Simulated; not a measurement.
# Ce3GaIn3, PBE: a self-consistent calculation at fixed positions

Program: an electronic-structure code (development build), plane waves with its own PAW datasets. The cell is a known structure type with other elements put in, at an estimated volume. It was generated, and needn't be a real material.

## Input

Lengths are in Å, energies in eV and positions fractional. Keys for the starting density, mixing and convergence are left out.

```yaml
crystal:
  lattice:
    - [5.895942, 0.0, 0.0]
    - [0.0, 5.895942, 0.0]
    - [0.0, 0.0, 5.895942]
  atoms:
    - { symbol: Ce, position: [0.5, 0.5, 0.0] }
    - { symbol: Ce, position: [0.0, 0.5, 0.5] }
    - { symbol: Ce, position: [0.5, 0.0, 0.5] }
    - { symbol: Ga, position: [0.5, 0.5, 0.5] }
    - { symbol: In, position: [0.5, 0.0, 0.0] }
    - { symbol: In, position: [0.0, 0.5, 0.0] }
    - { symbol: In, position: [0.0, 0.0, 0.5] }
kpoints:
  mp_grid: { grid: [3, 3, 3], shift: [0.0, 0.0, 0.0] }
magnetization:
  spin_polarized: false
scf:
  occupations: { method: fermi_dirac }
  lower_state_search: "off"
hamiltonian:
  pseudopotentials: { kind: paw }
  xc: pbe
basis:
  ecutwfc: 420
```

## Result

- Free energy: -40300.3534 eV per cell, -5757.1933 eV per atom (its zero depends on the PAW datasets)
- Energy extrapolated to zero smearing: -40299.9619 eV per cell
- Valence electrons: 88
- k-points at the start of the run: 4
- Spin: not polarised

Electrons near each atom are the smooth valence density's integral over a sphere (radii in Å: Ce 1.40, Ga 1.40, In 1.40). The spheres may overlap, only waves up to 11 Å⁻¹ are summed, and the values aren't ionic charges.

| Atom | Electrons |
|---|---|
| Ce 1 | 9.47 |
| Ce 2 | 9.47 |
| Ce 3 | 9.47 |
| Ga 4 | 12.17 |
| In 5 | 11.60 |
| In 6 | 11.60 |
| In 7 | 11.60 |

Long-wave Fourier components of the smooth valence density, as its integral over the cell times exp(-iG·r), in electrons:

| h k l | d, Å | Re | Im |
|---|---|---|---|
| 0 0 1 | 5.896 | -9.70 | 0.00 |
| 0 1 0 | 5.896 | -9.70 | 0.00 |
| 1 0 0 | 5.896 | -9.70 | 0.00 |
| 0 1 1 | 4.169 | -5.94 | 0.00 |
| 0 1 -1 | 4.169 | -5.94 | 0.00 |
| 1 0 1 | 4.169 | -5.94 | 0.00 |
| 1 0 -1 | 4.169 | -5.94 | 0.00 |
| 1 1 0 | 4.169 | -5.94 | 0.00 |
| 1 -1 0 | 4.169 | -5.94 | 0.00 |
| 1 1 1 | 3.404 | -18.2 | 0.00 |
| 1 1 -1 | 3.404 | -18.2 | 0.00 |
| 1 -1 1 | 3.404 | -18.2 | 0.00 |
| 1 -1 -1 | 3.404 | -18.2 | 0.00 |
| 0 0 2 | 2.948 | 44.4 | 0.00 |

This state isn't known to be the ground state.
